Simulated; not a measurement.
# K2Os2Cl8, r2SCAN +U: a self-consistent calculation at fixed positions

Program: an electronic-structure code (development build), plane waves with its own PAW datasets. The cell is a known structure type with other elements put in, at an estimated volume, with no exact symmetry. It was generated, and needn't be a real material.

## Input

Lengths are in Å, energies in eV and positions fractional. Keys for the starting density, mixing and convergence are left out.

```yaml
crystal:
  lattice:
    - [5.386138, 0.0, 0.0]
    - [-0.012209, 8.190262, 0.0]
    - [-0.340165, 0.011361, 9.257586]
  atoms:
    - { symbol: K, position: [0.57612, 0.07981, 0.62336] }
    - { symbol: K, position: [0.57759, 0.92002, 0.12316] }
    - { symbol: Os, position: [0.46327, 0.72309, 0.79251] }
    - { symbol: Os, position: [0.46456, 0.27694, 0.29142] }
    - { symbol: Cl, position: [0.09068, 0.47761, 0.13769] }
    - { symbol: Cl, position: [0.16944, 0.92552, 0.85158] }
    - { symbol: Cl, position: [0.81816, 0.58222, 0.01538] }
    - { symbol: Cl, position: [0.08995, 0.52219, 0.63765] }
    - { symbol: Cl, position: [0.81829, 0.41765, 0.51444] }
    - { symbol: Cl, position: [0.17022, 0.07457, 0.35104] }
    - { symbol: Cl, position: [0.88105, 0.88151, 0.40711] }
    - { symbol: Cl, position: [0.88067, 0.11886, 0.90664] }
kpoints:
  mp_grid: { grid: [4, 3, 2], shift: [0.5, 0.5, 0.5] }
magnetization:
  spin_polarized: false
scf:
  occupations: { method: fermi_dirac }
  lower_state_search: "off"
hamiltonian:
  pseudopotentials: { kind: paw }
  xc: r2scan
  hubbard:
    projectors: all-electron-ortho-atomic
    sites: [{ species: Os, l: d, u_eff: 3.6 }]
basis:
  ecutwfc: 500
```

## Result

- Free energy: -34537.7630 eV per cell, -2878.1469 eV per atom (its zero depends on the PAW datasets)
- Energy extrapolated to zero smearing: -34537.6831 eV per cell
- Valence electrons: 106
- k-points at the start of the run: 12
- Spin: not polarised

Electrons near each atom are the smooth valence density's integral over a sphere (radii in Å: K 1.40, Os 1.40, Cl 1.28). The spheres may overlap, only waves up to 11 Å⁻¹ are summed, and the values aren't ionic charges.

| Atom | Electrons |
|---|---|
| K 1 | 7.82 |
| K 2 | 7.82 |
| Os 3 | 14.26 |
| Os 4 | 14.27 |
| Cl 5 | 6.27 |
| Cl 6 | 6.26 |
| Cl 7 | 6.28 |
| Cl 8 | 6.26 |
| Cl 9 | 6.28 |
| Cl 10 | 6.26 |
| Cl 11 | 6.22 |
| Cl 12 | 6.22 |

Eigenvalues of the Hubbard occupation matrices (for one spin):

- Os 3 5d: 0.07 0.36 0.94 0.96 0.99
- Os 4 5d: 0.07 0.37 0.94 0.96 0.99

Long-wave Fourier components of the smooth valence density, as its integral over the cell times exp(-iG·r), in electrons:

| h k l | d, Å | Re | Im |
|---|---|---|---|
| 0 0 1 | 9.258 | 0.12 | -0.06 |
| 0 1 0 | 8.190 | 6.36 | -0.02 |
| 0 1 1 | 6.138 | -21.5 | 13.2 |
| 0 1 -1 | 6.130 | 21.5 | 13.1 |
| 1 0 0 | 5.383 | -10.1 | 2.79 |
| 1 0 -1 | 4.729 | -0.16 | -0.05 |
| 0 0 2 | 4.629 | -11.1 | 6.75 |
| 1 0 1 | 4.581 | 0.03 | 0.02 |
| 1 -1 0 | 4.501 | -8.70 | 1.10 |
| 1 1 0 | 4.495 | -8.58 | 1.16 |
| 1 -1 -1 | 4.099 | 17.4 | 24.9 |
| 0 2 0 | 4.095 | 5.46 | 0.02 |
| 1 1 -1 | 4.092 | -17.2 | -24.7 |
| 0 1 2 | 4.032 | -2.97 | 12.6 |

A later search on this cell and these settings reached a state 6.9 meV per atom lower, so the state above isn't the ground state.
